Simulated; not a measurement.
# NbO3K, BLYP: a self-consistent calculation at fixed positions

Program: an electronic-structure code (development build), plane waves with its own PAW datasets. The cell is strained, with displaced atoms. It was generated, and needn't be a real material.

## Input

Lengths are in Å, energies in eV and positions fractional. Keys for the starting density, mixing and convergence are left out.

```yaml
crystal:
  lattice:
    - [4.044467, -0.015794, -0.001546]
    - [-0.015794, 4.024552, -0.001522]
    - [-0.001572, -0.001547, 4.092337]
  atoms:
    - { symbol: Nb, position: [0.468371, 0.499602, 0.469561] }
    - { symbol: O, position: [0.505722, 0.496131, 0.032656] }
    - { symbol: K, position: [0.030865, 0.998144, 0.016379] }
    - { symbol: O, position: [0.514098, 0.001598, 0.527129] }
    - { symbol: O, position: [0.971013, 0.499734, 0.530964] }
kpoints:
  mp_grid: { grid: [5, 5, 5], shift: [0.0, 0.0, 0.0] }
magnetization:
  spin_polarized: false
scf:
  occupations: { method: fermi_dirac }
  lower_state_search: "off"
hamiltonian:
  pseudopotentials: { kind: paw }
  xc: blyp
basis:
  ecutwfc: 420
```

## Result

- Free energy: -7822.2201 eV per cell, -1564.4440 eV per atom (its zero depends on the PAW datasets)
- Energy extrapolated to zero smearing: -7822.2201 eV per cell
- Valence electrons: 40
- k-points at the start of the run: 63
- Spin: not polarised

Electrons near each atom are the smooth valence density's integral over a sphere (radii in Å: Nb 1.40, O 0.95, K 1.40). The spheres may overlap, only waves up to 11 Å⁻¹ are summed, and the values aren't ionic charges.

| Atom | Electrons |
|---|---|
| Nb 1 | 11.96 |
| O 2 | 5.79 |
| K 3 | 7.92 |
| O 4 | 5.73 |
| O 5 | 5.73 |

Long-wave Fourier components of the smooth valence density, as the integral over the cell of the density times exp(-iG·r), in electrons:

| h k l | d, Å | Re | Im |
|---|---|---|---|
| 0 0 1 | 4.092 | -7.34 | -1.48 |
| 1 0 0 | 4.044 | -7.41 | -1.30 |
| 0 1 0 | 4.024 | -7.37 | -0.14 |
| 1 0 -1 | 2.878 | 7.11 | -2.45 |
| 1 0 1 | 2.876 | 6.05 | 1.02 |
| 0 1 -1 | 2.870 | 6.69 | -1.53 |
| 0 1 1 | 2.868 | 6.67 | 1.56 |
| 1 -1 0 | 2.864 | 6.55 | -0.47 |
| 1 1 0 | 2.842 | 6.52 | -0.03 |
| 1 -1 -1 | 2.346 | 9.69 | 1.85 |
| 1 -1 1 | 2.346 | 9.98 | -4.99 |
| 1 1 -1 | 2.335 | 9.63 | 2.02 |
| 1 1 1 | 2.333 | 9.98 | -4.78 |
| 0 0 2 | 2.046 | 15.4 | -2.72 |

This state isn't known to be the ground state.
